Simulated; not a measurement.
# Cs2Br6Mn2, PBEsol with spin-orbit coupling: a self-consistent calculation at fixed positions

Program: an electronic-structure code (development build), plane waves with its own PAW datasets. The cell is a known structure type with other elements put in, then strained and with its atoms displaced. It was generated, and needn't be a real material.

## Input

Lengths are in Å, energies in eV and positions fractional. Keys for the starting density, mixing and convergence are left out.

```yaml
crystal:
  lattice:
    - [3.723422, 6.449288, -0.000624]
    - [-3.723563, 6.44937, 0.000105]
    - [-0.000639, -0.000262, 6.52977]
  atoms:
    - { symbol: Cs, position: [0.315971, 0.340195, 0.730155] }
    - { symbol: Cs, position: [0.663029, 0.683548, 0.254521] }
    - { symbol: Br, position: [0.150096, 0.143869, 0.286262] }
    - { symbol: Br, position: [0.835324, 0.331255, 0.752803] }
    - { symbol: Br, position: [0.675506, 0.179876, 0.24465] }
    - { symbol: Br, position: [0.835235, 0.844307, 0.778774] }
    - { symbol: Br, position: [0.159945, 0.695065, 0.254428] }
    - { symbol: Br, position: [0.293378, 0.850598, 0.753339] }
    - { symbol: Mn, position: [0.994515, 0.022844, 0.008595] }
    - { symbol: Mn, position: [0.998218, 0.012685, 0.475554] }
kpoints:
  mp_grid: { grid: [3, 3, 3], shift: [0.0, 0.0, 0.5] }
magnetization:
  noncollinear: true
  spin_orbit: true
scf:
  occupations: { method: fermi_dirac }
hamiltonian:
  pseudopotentials: { kind: paw_fr }
  xc: pbesol
basis:
  ecutwfc: 420
```

## Result

- Free energy: -35346.0681 eV per cell, -3534.6068 eV per atom (its zero depends on the PAW datasets)
- Energy extrapolated to zero smearing: -35345.8775 eV per cell
- Valence electrons: 90
- k-points at the start of the run: 14
- Spin: spinor wavefunctions, with every site's spin moment under 0.01 μB

Electrons near each atom are the smooth valence density's integral over a sphere (radii in Å: Cs 1.40, Br 1.40, Mn 1.40). The spheres may overlap, only waves up to 11 Å⁻¹ are summed, and the values aren't ionic charges.

| Atom | Electrons |
|---|---|
| Cs 1 | 6.67 |
| Cs 2 | 6.67 |
| Br 3 | 6.24 |
| Br 4 | 6.05 |
| Br 5 | 6.08 |
| Br 6 | 6.04 |
| Br 7 | 6.09 |
| Br 8 | 6.07 |
| Mn 9 | 14.25 |
| Mn 10 | 14.47 |

Long-wave Fourier components of the smooth valence density, as the integral over the cell of the density times exp(-iG·r), in electrons:

| h k l | d, Å | Re | Im |
|---|---|---|---|
| 0 0 1 | 6.530 | -0.90 | -2.74 |
| 0 1 0 | 6.449 | 28.6 | -2.42 |
| 1 1 0 | 6.449 | 29.1 | -3.09 |
| 1 0 0 | 6.449 | 29.3 | 0.25 |
| 1 0 -1 | 4.589 | -2.23 | 4.20 |
| 0 1 1 | 4.589 | 2.47 | -2.51 |
| 1 1 -1 | 4.589 | 2.88 | 4.58 |
| 1 1 1 | 4.588 | -1.72 | -3.09 |
| 0 1 -1 | 4.588 | -1.63 | 4.40 |
| 1 0 1 | 4.588 | 2.53 | 1.13 |
| 1 2 0 | 3.724 | 23.5 | -5.83 |
| 1 -1 0 | 3.724 | 23.7 | 2.10 |
| 2 1 0 | 3.724 | 24.1 | -3.27 |
| 0 0 2 | 3.265 | -5.06 | 4.38 |

A later search on this cell and these settings reached a state 384 meV per atom lower, so the state above isn't the ground state.
